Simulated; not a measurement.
# S4GeP, r2SCAN: a self-consistent calculation at fixed positions

Program: an electronic-structure code (development build), plane waves with its own PAW datasets. The cell is a known structure type with other elements put in, at an estimated volume, with no exact symmetry. It was generated, and needn't be a real material.

## Input

Lengths are in Å, energies in eV and positions fractional. Keys for the starting density, mixing and convergence are left out.

```yaml
crystal:
  lattice:
    - [0.10160519, 5.69382626, -0.01232989]
    - [5.46390129, 0.10160519, 0.00063342]
    - [2.78224307, 2.90764732, -4.62577165]
  atoms:
    - { symbol: S, position: [0.365032, 0.431633, 0.740185] }
    - { symbol: S, position: [0.570485, 0.106601, 0.261412] }
    - { symbol: S, position: [0.894416, 0.824266, 0.739365] }
    - { symbol: S, position: [0.179555, 0.642191, 0.248449] }
    - { symbol: Ge, position: [0.985325, 0.996518, 0.00598] }
    - { symbol: P, position: [0.252385, 0.754023, 0.490324] }
kpoints:
  mp_grid: { grid: [4, 4, 4], shift: [0.0, 0.0, 0.0] }
magnetization:
  spin_polarized: false
scf:
  occupations: { method: methfessel_paxton, width: 0.0142 }
  lower_state_search: "off"
hamiltonian:
  pseudopotentials: { kind: paw }
  xc: r2scan
basis:
  ecutwfc: 500
```

## Result

- Free energy: -8686.1640 eV per cell, -1447.6940 eV per atom (its zero depends on the PAW datasets)
- Energy extrapolated to zero smearing: -8686.1639 eV per cell
- Valence electrons: 43
- k-points at the start of the run: 36
- Spin: not polarised

Electrons near each atom are the smooth valence density's integral over a sphere (radii in Å: S 1.32, Ge 1.40, P 1.39). The spheres may overlap, only waves up to 11 Å⁻¹ are summed, and the values aren't ionic charges.

| Atom | Electrons |
|---|---|
| S 1 | 5.38 |
| S 2 | 5.41 |
| S 3 | 5.42 |
| S 4 | 5.41 |
| Ge 5 | 12.77 |
| P 6 | 5.58 |

Long-wave Fourier components of the smooth valence density, as its integral over the cell times exp(-iG·r), in electrons:

| h k l | d, Å | Re | Im |
|---|---|---|---|
| 1 0 1 | 4.855 | 10.2 | 6.23 |
| 1 0 0 | 4.836 | 10.0 | -4.72 |
| 0 1 0 | 4.702 | 10.3 | 6.02 |
| 0 1 1 | 4.701 | 10.1 | -5.78 |
| 0 0 1 | 4.620 | 7.57 | -0.56 |
| 1 1 1 | 4.014 | 7.89 | 0.47 |
| 1 -1 0 | 3.871 | 7.78 | 0.69 |
| 1 1 2 | 3.034 | 11.4 | -9.55 |
| 1 1 0 | 3.026 | 11.5 | 10.9 |
| 1 -1 1 | 2.972 | 11.0 | 10.1 |
| 1 -1 -1 | 2.962 | 10.8 | -8.58 |
| 2 0 1 | 2.845 | 2.27 | 1.50 |
| 0 2 1 | 2.731 | 2.84 | 0.07 |
| 1 0 2 | 2.714 | 9.68 | 0.08 |

This state isn't known to be the ground state.
